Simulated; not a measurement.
# Sm4Pt8, PBE: a self-consistent calculation at fixed positions

Program: an electronic-structure code (development build), plane waves with its own PAW datasets. The cell matches entry 1537935 of the Crystallography Open Database, at 1.020 times its volume per atom.

## Input

Lengths are in Å, energies in eV and positions fractional. Keys for the starting density, mixing and convergence are left out.

```yaml
crystal:
  lattice:
    - [3.85481554, 3.85481554, 7.70963108]
    - [7.70963108, 3.85481554, 3.85481554]
    - [3.85481554, 7.70963108, 3.85481554]
  atoms:
    - { symbol: Sm, position: [0.0, 0.0, 0.0], spin: 5.0 }
    - { symbol: Sm, position: [0.5, 0.5, 0.5], spin: 5.0 }
    - { symbol: Sm, position: [0.125, 0.125, 0.125], spin: 5.0 }
    - { symbol: Sm, position: [0.625, 0.625, 0.625], spin: 5.0 }
    - { symbol: Pt, position: [0.3125, 0.3125, 0.3125], spin: 0.0 }
    - { symbol: Pt, position: [0.8125, 0.8125, 0.8125], spin: 0.0 }
    - { symbol: Pt, position: [0.0625, 0.5625, 0.0625], spin: 0.0 }
    - { symbol: Pt, position: [0.5625, 0.0625, 0.5625], spin: 0.0 }
    - { symbol: Pt, position: [0.0625, 0.5625, 0.5625], spin: 0.0 }
    - { symbol: Pt, position: [0.5625, 0.0625, 0.0625], spin: 0.0 }
    - { symbol: Pt, position: [0.0625, 0.0625, 0.5625], spin: 0.0 }
    - { symbol: Pt, position: [0.5625, 0.5625, 0.0625], spin: 0.0 }
kpoints:
  mp_grid: { grid: [4, 4, 4], shift: [0.0, 0.0, 0.0] }
magnetization:
  spin_polarized: true
scf:
  occupations: { method: gaussian, width: 0.283 }
hamiltonian:
  pseudopotentials: { kind: paw }
  xc: pbe
basis:
  ecutwfc: 420
```

## Result

- Free energy: -133174.7716 eV per cell, -11097.8976 eV per atom (its zero depends on the PAW datasets)
- Energy extrapolated to zero smearing: -133174.0927 eV per cell
- Valence electrons: 208
- k-points at the start of the run: 36 (the crystal's symmetry wasn't imposed)
- Spin: collinear

Electrons near each atom are the smooth valence density's integral over a sphere (radii in Å: Sm 1.40, Pt 1.40). The spheres may overlap, only waves up to 11 Å⁻¹ are summed, and the values aren't ionic charges. The spin moments are the program's own, from other spheres that don't overlap.

| Atom | Electrons | Spin moment, μB |
|---|---|---|
| Sm 1 | 13.82 | 5.61 |
| Sm 2 | 13.82 | 5.61 |
| Sm 3 | 13.82 | 5.61 |
| Sm 4 | 13.82 | 5.61 |
| Pt 5 | 17.09 | -0.06 |
| Pt 6 | 17.09 | -0.06 |
| Pt 7 | 17.10 | -0.06 |
| Pt 8 | 17.10 | -0.05 |
| Pt 9 | 17.10 | -0.05 |
| Pt 10 | 17.10 | -0.06 |
| Pt 11 | 17.10 | -0.06 |
| Pt 12 | 17.10 | -0.05 |

Long-wave Fourier components of the smooth valence density, as its integral over the cell times exp(-iG·r), in electrons:

| h k l | d, Å | Re | Im |
|---|---|---|---|
| 1 0 1 | 4.451 | -16.7 | 16.7 |
| 1 1 0 | 4.451 | -16.7 | 16.7 |
| 2 2 2 | 4.451 | -16.7 | -16.7 |
| 0 1 1 | 4.451 | -16.7 | 16.7 |
| 0 1 -1 | 2.726 | 31.4 | 0.00 |
| 1 0 -1 | 2.726 | 31.4 | 0.00 |
| 1 -1 0 | 2.726 | 31.4 | 0.00 |
| 2 3 3 | 2.726 | 31.4 | 0.00 |
| 3 2 3 | 2.726 | 31.4 | 0.00 |
| 3 3 2 | 2.726 | 31.4 | 0.00 |
| 0 0 2 | 2.325 | 35.9 | -35.9 |
| 0 2 0 | 2.325 | 35.9 | -35.9 |
| 1 2 3 | 2.325 | 35.9 | 35.9 |
| 1 3 2 | 2.325 | 35.9 | 35.9 |

This state isn't known to be the ground state. An open f shell has many self-consistent states, and a run often ends in a higher one.
